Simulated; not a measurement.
# Ta4S10Ni2, PBE: a self-consistent calculation at fixed positions

Program: an electronic-structure code (development build), plane waves with its own PAW datasets. The cell is a known structure type with other elements put in, then strained and with its atoms displaced. It was generated, and needn't be a real material.

## Input

Lengths are in Å, energies in eV and positions fractional. Keys for the starting density, mixing and convergence are left out.

```yaml
crystal:
  lattice:
    - [3.301895, 0.018842, 0.004441]
    - [1.616333, -6.068394, 0.038233]
    - [-0.019875, 0.087735, -14.947024]
  atoms:
    - { symbol: Ta, position: [0.701349, 0.592926, 0.893327] }
    - { symbol: Ta, position: [0.246301, 0.42951, 0.398124] }
    - { symbol: Ta, position: [0.248752, 0.447435, 0.108316] }
    - { symbol: Ta, position: [0.790306, 0.578813, 0.598078] }
    - { symbol: S, position: [0.760485, 0.355648, 0.751929] }
    - { symbol: S, position: [0.071519, 0.680036, 0.26463] }
    - { symbol: S, position: [0.376893, 0.268794, 0.93613] }
    - { symbol: S, position: [0.591146, 0.725856, 0.465484] }
    - { symbol: S, position: [0.674277, 0.695358, 0.049101] }
    - { symbol: S, position: [0.40204, 0.297026, 0.548064] }
    - { symbol: S, position: [0.122383, 0.848469, 0.861353] }
    - { symbol: S, position: [0.828617, 0.168541, 0.365709] }
    - { symbol: S, position: [0.951648, 0.181182, 0.13476] }
    - { symbol: S, position: [0.04643, 0.847721, 0.639577] }
    - { symbol: Ni, position: [0.224883, 0.56715, 0.755702] }
    - { symbol: Ni, position: [0.840813, 0.392515, 0.242829] }
kpoints:
  mp_grid: { grid: [6, 3, 2], shift: [0.5, 0.0, 0.0] }
magnetization:
  spin_polarized: false
scf:
  occupations: { method: fermi_dirac }
  lower_state_search: "off"
hamiltonian:
  pseudopotentials: { kind: paw }
  xc: pbe
basis:
  ecutwfc: 420
```

## Result

- Free energy: -60439.6227 eV per cell, -3777.4764 eV per atom (its zero depends on the PAW datasets)
- Energy extrapolated to zero smearing: -60439.5542 eV per cell
- Valence electrons: 148
- k-points at the start of the run: 18
- Spin: not polarised

Electrons near each atom are the smooth valence density's integral over a sphere (radii in Å: Ta 1.40, S 1.32, Ni 1.38). The spheres may overlap, only waves up to 11 Å⁻¹ are summed, and the values aren't ionic charges.

| Atom | Electrons |
|---|---|
| Ta 1 | 11.46 |
| Ta 2 | 11.41 |
| Ta 3 | 11.49 |
| Ta 4 | 11.61 |
| S 5 | 5.76 |
| S 6 | 5.38 |
| S 7 | 5.25 |
| S 8 | 5.55 |
| S 9 | 5.62 |
| S 10 | 5.52 |
| S 11 | 5.59 |
| S 12 | 5.57 |
| S 13 | 5.77 |
| S 14 | 5.54 |
| Ni 15 | 18.49 |
| Ni 16 | 18.35 |

Long-wave Fourier components of the smooth valence density, as the integral over the cell of the density times exp(-iG·r), in electrons:

| h k l | d, Å | Re | Im |
|---|---|---|---|
| 0 0 1 | 14.946 | -0.05 | 0.88 |
| 0 0 2 | 7.473 | -18.5 | 0.88 |
| 0 1 0 | 6.077 | -65.6 | -0.98 |
| 0 1 -1 | 5.653 | 26.2 | 1.24 |
| 0 1 1 | 5.607 | -27.4 | -0.73 |
| 0 0 3 | 4.982 | -7.43 | 0.94 |
| 0 1 -2 | 4.742 | 18.6 | 2.69 |
| 0 1 2 | 4.688 | 17.0 | 5.92 |
| 0 1 -3 | 3.875 | 5.11 | -2.81 |
| 0 1 3 | 3.831 | 5.25 | 4.65 |
| 0 0 4 | 3.736 | -0.42 | -1.54 |
| 0 1 -4 | 3.200 | -16.6 | -3.79 |
| 1 0 0 | 3.196 | 13.2 | 0.03 |
| 1 1 0 | 3.177 | -0.92 | 1.99 |

This state isn't known to be the ground state. Spin polarisation was switched off, and a magnetic state may lie much lower.
